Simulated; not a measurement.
# H2, PBE: a self-consistent calculation at fixed positions

Program: an electronic-structure code (development build), plane waves with its own PAW datasets. The system is an isolated atom, molecule or cluster in a periodic box.

## Input

Lengths are in Å, energies in eV and positions fractional. Keys for the starting density, mixing and convergence are left out.

```yaml
crystal:
  lattice:
    - [8.175413, 0.0, 0.0]
    - [0.0, 7.387326, 0.0]
    - [0.0, 0.0, 6.325143]
  atoms:
    - { symbol: H, position: [0.19753, 0.139128, 0.320724] }
    - { symbol: H, position: [0.243138, 0.068137, 0.244496] }
kpoints:
  mp_grid: { grid: [1, 1, 1], shift: [0.0, 0.0, 0.0] }
magnetization:
  spin_polarized: false
scf:
  occupations: { method: fermi_dirac }
  lower_state_search: "off"
hamiltonian:
  pseudopotentials: { kind: paw }
  xc: pbe
basis:
  ecutwfc: 420
```

## Result

- Free energy: -31.7033 eV per cell, -15.8516 eV per atom (its zero depends on the PAW datasets)
- Energy extrapolated to zero smearing: -31.7033 eV per cell
- Valence electrons: 2
- k-points at the start of the run: 1
- Spin: not polarised

Electrons near each atom are the smooth valence density's integral over a sphere (radii in Å: H 0.66). The spheres may overlap, only waves up to 11 Å⁻¹ are summed, and the values aren't ionic charges.

| Atom | Electrons |
|---|---|
| H 1 | 0.73 |
| H 2 | 0.73 |

Long-wave Fourier components of the smooth valence density, as its integral over the cell times exp(-iG·r), in electrons:

| h k l | d, Å | Re | Im |
|---|---|---|---|
| 1 0 0 | 8.175 | 0.34 | -1.83 |
| 0 1 0 | 7.387 | 1.45 | -1.10 |
| 0 0 1 | 6.325 | -0.36 | -1.72 |
| 1 1 0 | 5.481 | -0.77 | -1.54 |
| 1 -1 0 | 5.481 | 1.24 | -1.11 |
| 1 0 1 | 5.003 | -1.68 | 0.03 |
| 1 0 -1 | 5.003 | 1.49 | 0.61 |
| 0 1 1 | 4.805 | -1.18 | -1.02 |
| 0 1 -1 | 4.805 | 0.72 | 1.50 |
| 1 1 1 | 4.142 | -1.19 | 0.94 |
| 1 1 -1 | 4.142 | 1.50 | -0.40 |
| 1 -1 1 | 4.142 | -1.25 | -0.92 |
| 1 -1 -1 | 4.142 | 0.70 | 1.21 |
| 2 0 0 | 4.088 | -1.41 | -0.55 |

This state isn't known to be the ground state.
